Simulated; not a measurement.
# SnB2O6Mg, r2SCAN: a self-consistent calculation at fixed positions

Program: an electronic-structure code (development build), plane waves with its own PAW datasets. The cell is strained, with displaced atoms. It was generated, and needn't be a real material.

## Input

Lengths are in Å, energies in eV and positions fractional. Keys for the starting density, mixing and convergence are left out.

```yaml
crystal:
  lattice:
    - [2.320864, 4.019591, 0.001762]
    - [-2.321549, 4.019986, 0.000378]
    - [-2.319857, 1.34143, 4.905405]
  atoms:
    - { symbol: Sn, position: [0.508822, 0.986462, 0.503181] }
    - { symbol: B, position: [0.28178, 0.454037, 0.819175] }
    - { symbol: B, position: [0.723312, 0.537849, 0.192298] }
    - { symbol: O, position: [0.522217, 0.24712, 0.732462] }
    - { symbol: O, position: [0.235913, 0.783154, 0.741961] }
    - { symbol: O, position: [0.974513, 0.505297, 0.732911] }
    - { symbol: O, position: [0.483501, 0.741904, 0.27314] }
    - { symbol: O, position: [0.761722, 0.216119, 0.264308] }
    - { symbol: O, position: [0.024432, 0.489662, 0.269676] }
    - { symbol: Mg, position: [0.986329, 0.002051, 0.005555] }
kpoints:
  mp_grid: { grid: [5, 5, 4], shift: [0.0, 0.0, 0.0] }
magnetization:
  spin_polarized: false
scf:
  occupations: { method: fermi_dirac }
  lower_state_search: "off"
hamiltonian:
  pseudopotentials: { kind: paw }
  xc: r2scan
basis:
  ecutwfc: 500
```

## Result

- Free energy: -11694.7778 eV per cell, -1169.4778 eV per atom (its zero depends on the PAW datasets)
- Energy extrapolated to zero smearing: -11694.7778 eV per cell
- Valence electrons: 66
- k-points at the start of the run: 51
- Spin: not polarised

Electrons near each atom are the smooth valence density's integral over a sphere (radii in Å: Sn 1.40, B 1.15, O 0.95, Mg 1.40). The spheres may overlap, only waves up to 11 Å⁻¹ are summed, and the values aren't ionic charges.

| Atom | Electrons |
|---|---|
| Sn 1 | 12.48 |
| B 2 | 5.99 |
| B 3 | 6.37 |
| O 4 | 6.01 |
| O 5 | 6.02 |
| O 6 | 5.97 |
| O 7 | 6.05 |
| O 8 | 6.05 |
| O 9 | 5.98 |
| Mg 10 | 9.44 |

Long-wave Fourier components of the smooth valence density, as the integral over the cell of the density times exp(-iG·r), in electrons:

| h k l | d, Å | Re | Im |
|---|---|---|---|
| 0 0 1 | 4.906 | -4.34 | -0.08 |
| 1 0 0 | 3.879 | -1.46 | 1.44 |
| 0 1 1 | 3.878 | -1.37 | -0.62 |
| 1 1 0 | 3.877 | -0.55 | 0.21 |
| 0 1 0 | 3.529 | 5.75 | 0.45 |
| 1 1 1 | 3.529 | 6.72 | 0.48 |
| 1 0 -1 | 3.527 | 6.65 | 0.28 |
| 1 0 1 | 2.715 | 22.0 | -0.38 |
| 0 1 2 | 2.714 | 21.6 | -0.27 |
| 1 1 -1 | 2.713 | 22.5 | 1.41 |
| 0 0 2 | 2.453 | -11.1 | 0.06 |
| 1 1 2 | 2.375 | -0.62 | 0.39 |
| 0 1 -1 | 2.375 | 0.08 | -0.81 |
| 1 0 -2 | 2.374 | -1.02 | 1.04 |

This state isn't known to be the ground state.
